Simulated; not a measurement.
# Cl8Be4, r2SCAN: a self-consistent calculation at fixed positions

Program: an electronic-structure code (development build), plane waves with its own PAW datasets. The cell is a slab in vacuum. It was generated, and needn't be a real material.

## Input

Lengths are in Å, energies in eV and positions fractional. Keys for the starting density, mixing and convergence are left out.

```yaml
crystal:
  lattice:
    - [5.251716, 0.0, 0.0]
    - [2.642275, 5.509195, 0.0]
    - [0.0, 0.0, 22.021583]
  atoms:
    - { symbol: Cl, position: [0.089059, 0.247556, 0.013641] }
    - { symbol: Cl, position: [0.881012, 0.689569, 0.221761] }
    - { symbol: Cl, position: [0.830592, 0.919752, 0.062029] }
    - { symbol: Cl, position: [0.586045, 0.359291, 0.271325] }
    - { symbol: Cl, position: [0.139359, 0.143399, 0.16121] }
    - { symbol: Cl, position: [0.92825, 0.581388, 0.375572] }
    - { symbol: Cl, position: [0.565135, 0.481645, 0.122031] }
    - { symbol: Cl, position: [0.316972, 0.922634, 0.331211] }
    - { symbol: Be, position: [0.883425, 0.199336, 0.088296] }
    - { symbol: Be, position: [0.681677, 0.645506, 0.302261] }
    - { symbol: Be, position: [0.797461, 0.409238, 0.193373] }
    - { symbol: Be, position: [0.558156, 0.847427, 0.402322] }
kpoints:
  mp_grid: { grid: [4, 3, 1], shift: [0.5, 0.5, 0.0] }
magnetization:
  spin_polarized: false
scf:
  occupations: { method: cold, width: 0.0867 }
  lower_state_search: "off"
hamiltonian:
  pseudopotentials: { kind: paw }
  xc: r2scan
basis:
  ecutwfc: 500
```

## Result

- Free energy: -9054.7445 eV per cell, -754.5620 eV per atom (its zero depends on the PAW datasets)
- Energy extrapolated to zero smearing: -9054.7402 eV per cell
- Valence electrons: 64
- k-points at the start of the run: 6
- Spin: not polarised

Electrons near each atom are the smooth valence density's integral over a sphere (radii in Å: Cl 1.28, Be 1.31). The spheres may overlap, only waves up to 11 Å⁻¹ are summed, and the values aren't ionic charges.

| Atom | Electrons |
|---|---|
| Cl 1 | 6.12 |
| Cl 2 | 6.28 |
| Cl 3 | 6.19 |
| Cl 4 | 6.27 |
| Cl 5 | 6.36 |
| Cl 6 | 6.31 |
| Cl 7 | 6.39 |
| Cl 8 | 6.31 |
| Be 9 | 2.80 |
| Be 10 | 2.37 |
| Be 11 | 2.73 |
| Be 12 | 1.93 |

Long-wave Fourier components of the smooth valence density, as its integral over the cell times exp(-iG·r), in electrons:

| h k l | d, Å | Re | Im |
|---|---|---|---|
| 0 0 1 | 22.022 | 14.3 | -44.1 |
| 0 0 2 | 11.011 | -8.77 | -6.84 |
| 0 0 3 | 7.340 | 8.18 | -6.97 |
| 0 1 0 | 5.509 | -3.41 | -1.74 |
| 0 0 4 | 5.505 | -3.90 | -7.96 |
| 0 1 1 | 5.345 | 4.96 | -5.07 |
| 0 1 -1 | 5.345 | 1.78 | -14.8 |
| 0 1 2 | 4.927 | -2.04 | -5.50 |
| 0 1 -2 | 4.927 | 14.4 | -2.57 |
| 1 1 0 | 4.746 | -3.59 | -9.94 |
| 1 0 0 | 4.735 | 7.35 | 6.85 |
| 1 1 1 | 4.640 | -2.50 | -0.03 |
| 1 1 -1 | 4.640 | 10.6 | -1.97 |
| 1 0 1 | 4.629 | 11.4 | 0.74 |

This state isn't known to be the ground state.
